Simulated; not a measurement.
# Au4La2Pd2, PBE +U: a self-consistent calculation at fixed positions

Program: an electronic-structure code (development build), plane waves with its own PAW datasets. The cell is a known structure type with other elements put in, then strained and with its atoms displaced. It was generated, and needn't be a real material.

## Input

Lengths are in Å, energies in eV and positions fractional. Keys for the starting density, mixing and convergence are left out.

```yaml
crystal:
  lattice:
    - [4.188817, -0.014247, 0.029092]
    - [-0.014247, 4.271469, -5.1e-05]
    - [0.062526, -0.000109, 8.785262]
  atoms:
    - { symbol: Au, position: [0.275813, 0.247717, 0.819268] }
    - { symbol: Au, position: [0.740622, 0.74357, 0.181305] }
    - { symbol: La, position: [0.781667, 0.761671, 0.769096] }
    - { symbol: La, position: [0.238113, 0.2359, 0.238116] }
    - { symbol: Au, position: [0.745771, 0.233341, 0.494036] }
    - { symbol: Au, position: [0.224242, 0.737925, 0.495241] }
    - { symbol: Pd, position: [0.75048, 0.238362, 0.006942] }
    - { symbol: Pd, position: [0.22954, 0.739705, 0.9993] }
kpoints:
  mp_grid: { grid: [4, 4, 2], shift: [0.5, 0.0, 0.5] }
magnetization:
  spin_polarized: false
scf:
  occupations: { method: fermi_dirac, width: 0.0506 }
  lower_state_search: "off"
hamiltonian:
  pseudopotentials: { kind: paw }
  xc: pbe
  hubbard:
    projectors: all-electron-ortho-atomic
    sites: [{ species: Pd, l: d, u_eff: 3.1 }]
basis:
  ecutwfc: 420
```

## Result

- Free energy: -79045.1647 eV per cell, -9880.6456 eV per atom (its zero depends on the PAW datasets)
- Energy extrapolated to zero smearing: -79045.1480 eV per cell
- Valence electrons: 134
- k-points at the start of the run: 16
- Spin: not polarised

Electrons near each atom are the smooth valence density's integral over a sphere (radii in Å: Au 1.40, La 1.40, Pd 1.40). The spheres may overlap, only waves up to 11 Å⁻¹ are summed, and the values aren't ionic charges.

| Atom | Electrons |
|---|---|
| Au 1 | 18.05 |
| Au 2 | 18.08 |
| La 3 | 8.34 |
| La 4 | 8.36 |
| Au 5 | 17.80 |
| Au 6 | 17.80 |
| Pd 7 | 17.65 |
| Pd 8 | 17.65 |

Eigenvalues of the Hubbard occupation matrices (for one spin):

- Pd 7 4d: 0.94 0.94 0.94 0.95 0.96
- Pd 8 4d: 0.94 0.94 0.94 0.95 0.96

Long-wave Fourier components of the smooth valence density, as its integral over the cell times exp(-iG·r), in electrons:

| h k l | d, Å | Re | Im |
|---|---|---|---|
| 0 0 1 | 8.785 | 15.2 | -1.95 |
| 0 0 2 | 4.392 | 26.9 | 1.54 |
| 0 1 0 | 4.271 | 1.21 | 0.03 |
| 1 0 0 | 4.188 | 2.34 | 0.36 |
| 0 1 1 | 3.841 | 13.0 | 0.73 |
| 0 1 -1 | 3.841 | -13.7 | -0.35 |
| 1 0 1 | 3.801 | 13.6 | -0.47 |
| 1 0 -1 | 3.760 | -16.0 | 0.85 |
| 0 1 2 | 3.062 | 15.5 | 0.59 |
| 0 1 -2 | 3.062 | -15.5 | -0.36 |
| 1 0 2 | 3.053 | 21.0 | -0.48 |
| 1 0 -2 | 3.010 | -13.3 | 0.85 |
| 1 -1 0 | 3.001 | -15.4 | -2.35 |
| 1 1 0 | 2.981 | 15.0 | 8.31 |

This state isn't known to be the ground state.
